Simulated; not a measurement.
# B3SiFe4Yb2, a composed functional +U: a self-consistent calculation at fixed positions

Program: an electronic-structure code (development build), plane waves with its own PAW datasets. The cell is a crystal's, with a point defect. It was generated, and needn't be a real material.

## Input

Lengths are in Å, energies in eV and positions fractional. Keys for the starting density, mixing and convergence are left out.

```yaml
crystal:
  lattice:
    - [-1.898108, 1.933493, 4.697052]
    - [3.665108, -0.01525, -0.043356]
    - [-0.0305, 7.458404, 0.091709]
  atoms:
    - { symbol: B, position: [0.7343, 0.411853, 0.320862] }
    - { symbol: Si, position: [0.745129, 0.339221, 0.807973] }
    - { symbol: B, position: [0.278614, 0.634473, 0.171645] }
    - { symbol: B, position: [0.269548, 0.654793, 0.684279] }
    - { symbol: Fe, position: [0.54139, 0.266434, 0.606841] }
    - { symbol: Fe, position: [0.528759, 0.234707, 0.126581] }
    - { symbol: Fe, position: [0.508657, 0.784914, 0.875134] }
    - { symbol: Fe, position: [0.524828, 0.763137, 0.364371] }
    - { symbol: Yb, position: [0.978913, 0.9894, 0.992677] }
    - { symbol: Yb, position: [0.02981, 0.010404, 0.489098] }
kpoints:
  mp_grid: { grid: [4, 5, 3], shift: [0.5, 0.5, 0.0] }
magnetization:
  spin_polarized: false
scf:
  occupations: { method: fermi_dirac }
hamiltonian:
  pseudopotentials: { kind: paw }
  xc:
    exchange: { pbe: { weight: 1.0, kappa: 1.164, mu: 0.2126 } }
    correlation: pbe
  hubbard:
    projectors: all-electron-ortho-atomic
    sites:
      - { species: Fe, l: d, u: 5.21, j: 0.41 }
      - { species: Yb, l: f, u: 4.98, j: 0.78 }
basis:
  ecutwfc: 420
```

## Result

- Free energy: -46594.3521 eV per cell, -4659.4352 eV per atom (its zero depends on the PAW datasets)
- Energy extrapolated to zero smearing: -46594.2336 eV per cell
- Valence electrons: 125
- k-points at the start of the run: 30
- Spin: not polarised

Electrons near each atom are the smooth valence density's integral over a sphere (radii in Å: B 1.15, Si 1.40, Fe 1.40, Yb 1.40). The spheres may overlap, only waves up to 11 Å⁻¹ are summed, and the values aren't ionic charges.

| Atom | Electrons |
|---|---|
| B 1 | 2.96 |
| Si 2 | 4.73 |
| B 3 | 2.71 |
| B 4 | 2.69 |
| Fe 5 | 16.37 |
| Fe 6 | 16.36 |
| Fe 7 | 16.58 |
| Fe 8 | 16.23 |
| Yb 9 | 22.26 |
| Yb 10 | 22.22 |

Eigenvalues of the Hubbard occupation matrices (for one spin):

- Fe 5 3d: 0.48 0.61 0.73 0.82 0.85
- Fe 6 3d: 0.39 0.60 0.78 0.84 0.87
- Fe 7 3d: 0.54 0.63 0.73 0.81 0.86
- Fe 8 3d: 0.38 0.56 0.77 0.83 0.89
- Yb 9 4f: 0.97 0.97 0.98 0.98 0.99 0.99 0.99
- Yb 10 4f: 0.96 0.97 0.98 0.99 0.99 0.99 0.99

Long-wave Fourier components of the smooth valence density, as its integral over the cell times exp(-iG·r), in electrons:

| h k l | d, Å | Re | Im |
|---|---|---|---|
| 0 0 1 | 6.861 | -0.26 | -1.79 |
| 1 0 1 | 4.828 | 0.37 | 6.03 |
| 1 0 0 | 4.650 | -15.8 | 8.18 |
| 1 0 2 | 3.491 | 32.8 | 2.88 |
| 1 -1 0 | 3.438 | 24.6 | -0.55 |
| 0 0 2 | 3.431 | 32.0 | 4.05 |
| 0 1 0 | 3.381 | 34.6 | 0.24 |
| 1 0 -1 | 3.296 | -0.11 | 2.18 |
| 1 -1 1 | 3.267 | -3.73 | 3.56 |
| 0 1 1 | 3.223 | 2.91 | 3.49 |
| 1 -1 -1 | 2.911 | -1.76 | 6.84 |
| 0 1 -1 | 2.873 | 3.45 | 3.64 |
| 1 -1 2 | 2.623 | -7.67 | 2.90 |
| 0 1 2 | 2.603 | -8.07 | 2.96 |

This state isn't known to be the ground state.
